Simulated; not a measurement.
# H2I8O12Sr4Bi4, PBE: a self-consistent calculation at fixed positions

Program: an electronic-structure code (development build), plane waves with its own PAW datasets. The cell is a stack of two films. It was generated, and needn't be a real material.

## Input

Lengths are in Å, energies in eV and positions fractional. Keys for the starting density, mixing and convergence are left out.

```yaml
crystal:
  lattice:
    - [5.529765, 0.031688, 0.017006]
    - [-1.155278, 10.510952, -0.091247]
    - [0.039548, -0.107871, 13.256795]
  atoms:
    - { symbol: H, position: [0.563026, 0.315397, 0.028647] }
    - { symbol: H, position: [0.022486, 0.171495, 0.169599] }
    - { symbol: I, position: [0.893291, 0.932234, 0.079215] }
    - { symbol: I, position: [0.304148, 0.785861, 0.231771] }
    - { symbol: I, position: [0.685021, 0.536912, 0.132332] }
    - { symbol: I, position: [0.097102, 0.388789, 0.281076] }
    - { symbol: O, position: [0.303573, 0.225342, 0.09145] }
    - { symbol: O, position: [0.719798, 0.077494, 0.254843] }
    - { symbol: O, position: [0.782884, 0.233249, 0.102178] }
    - { symbol: O, position: [0.220609, 0.086716, 0.26637] }
    - { symbol: I, position: [0.003329, 0.459466, 0.586347] }
    - { symbol: I, position: [0.06145, 0.051995, 0.90327] }
    - { symbol: I, position: [0.505672, 0.686766, 0.397765] }
    - { symbol: I, position: [0.518278, 0.227864, 0.720546] }
    - { symbol: O, position: [0.285393, 0.946092, 0.563831] }
    - { symbol: O, position: [0.277487, 0.511602, 0.890888] }
    - { symbol: O, position: [0.736915, 0.163123, 0.415544] }
    - { symbol: O, position: [0.769467, 0.758617, 0.723669] }
    - { symbol: O, position: [0.247333, 0.15153, 0.417003] }
    - { symbol: O, position: [0.263466, 0.739856, 0.719873] }
    - { symbol: O, position: [0.742459, 0.957786, 0.562283] }
    - { symbol: O, position: [0.773046, 0.553698, 0.870038] }
    - { symbol: Sr, position: [0.024511, 0.129701, 0.581724] }
    - { symbol: Sr, position: [0.029339, 0.722362, 0.886424] }
    - { symbol: Sr, position: [0.477381, 0.995398, 0.401919] }
    - { symbol: Sr, position: [0.477075, 0.571477, 0.715022] }
    - { symbol: Bi, position: [0.014205, 0.799739, 0.58327] }
    - { symbol: Bi, position: [0.016956, 0.378532, 0.874855] }
    - { symbol: Bi, position: [0.503762, 0.347392, 0.401563] }
    - { symbol: Bi, position: [0.521082, 0.909316, 0.715384] }
kpoints:
  mp_grid: { grid: [3, 2, 2], shift: [0.0, 0.5, 0.5] }
magnetization:
  spin_polarized: false
scf:
  occupations: { method: fermi_dirac }
  lower_state_search: "off"
hamiltonian:
  pseudopotentials: { kind: paw }
  xc: pbe
basis:
  ecutwfc: 420
```

## Result

- Free energy: -130691.5391 eV per cell, -4356.3846 eV per atom (its zero depends on the PAW datasets)
- Energy extrapolated to zero smearing: -130691.1843 eV per cell
- Valence electrons: 310
- k-points at the start of the run: 6
- Spin: not polarised

Electrons near each atom are the smooth valence density's integral over a sphere (radii in Å: H 0.66, I 1.40, O 0.95, Sr 1.40, Bi 1.40). The spheres may overlap, only waves up to 11 Å⁻¹ are summed, and the values aren't ionic charges.

| Atom | Electrons |
|---|---|
| H 1 | 0.37 |
| H 2 | 0.34 |
| I 3 | 14.95 |
| I 4 | 15.00 |
| I 5 | 14.95 |
| I 6 | 15.00 |
| O 7 | 5.19 |
| O 8 | 5.20 |
| O 9 | 5.20 |
| O 10 | 5.20 |
| I 11 | 15.12 |
| I 12 | 15.04 |
| I 13 | 15.08 |
| I 14 | 15.13 |
| O 15 | 5.66 |
| O 16 | 5.63 |
| O 17 | 5.44 |
| O 18 | 5.62 |
| O 19 | 5.47 |
| O 20 | 5.67 |
| O 21 | 5.58 |
| O 22 | 5.54 |
| Sr 23 | 8.11 |
| Sr 24 | 8.15 |
| Sr 25 | 8.37 |
| Sr 26 | 8.14 |
| Bi 27 | 12.78 |
| Bi 28 | 12.84 |
| Bi 29 | 12.55 |
| Bi 30 | 12.72 |

Long-wave Fourier components of the smooth valence density, as its integral over the cell times exp(-iG·r), in electrons:

| h k l | d, Å | Re | Im |
|---|---|---|---|
| 0 0 1 | 13.255 | -24.8 | 7.93 |
| 0 1 0 | 10.516 | 7.39 | 0.18 |
| 0 1 -1 | 8.306 | 4.46 | -3.51 |
| 0 1 1 | 8.173 | -19.8 | -1.32 |
| 0 0 2 | 6.628 | -22.8 | -2.92 |
| 0 1 -2 | 5.649 | -6.76 | 6.30 |
| 0 1 2 | 5.566 | 31.3 | -22.6 |
| 1 0 0 | 5.500 | 8.73 | -7.60 |
| 0 2 0 | 5.258 | 6.22 | 12.5 |
| 1 -1 0 | 5.095 | 1.43 | 5.11 |
| 1 0 1 | 5.088 | 28.3 | 28.0 |
| 1 0 -1 | 5.072 | 35.7 | -3.63 |
| 0 2 -1 | 4.915 | 18.3 | -8.43 |
| 0 2 1 | 4.860 | 15.4 | -3.85 |

This state isn't known to be the ground state.
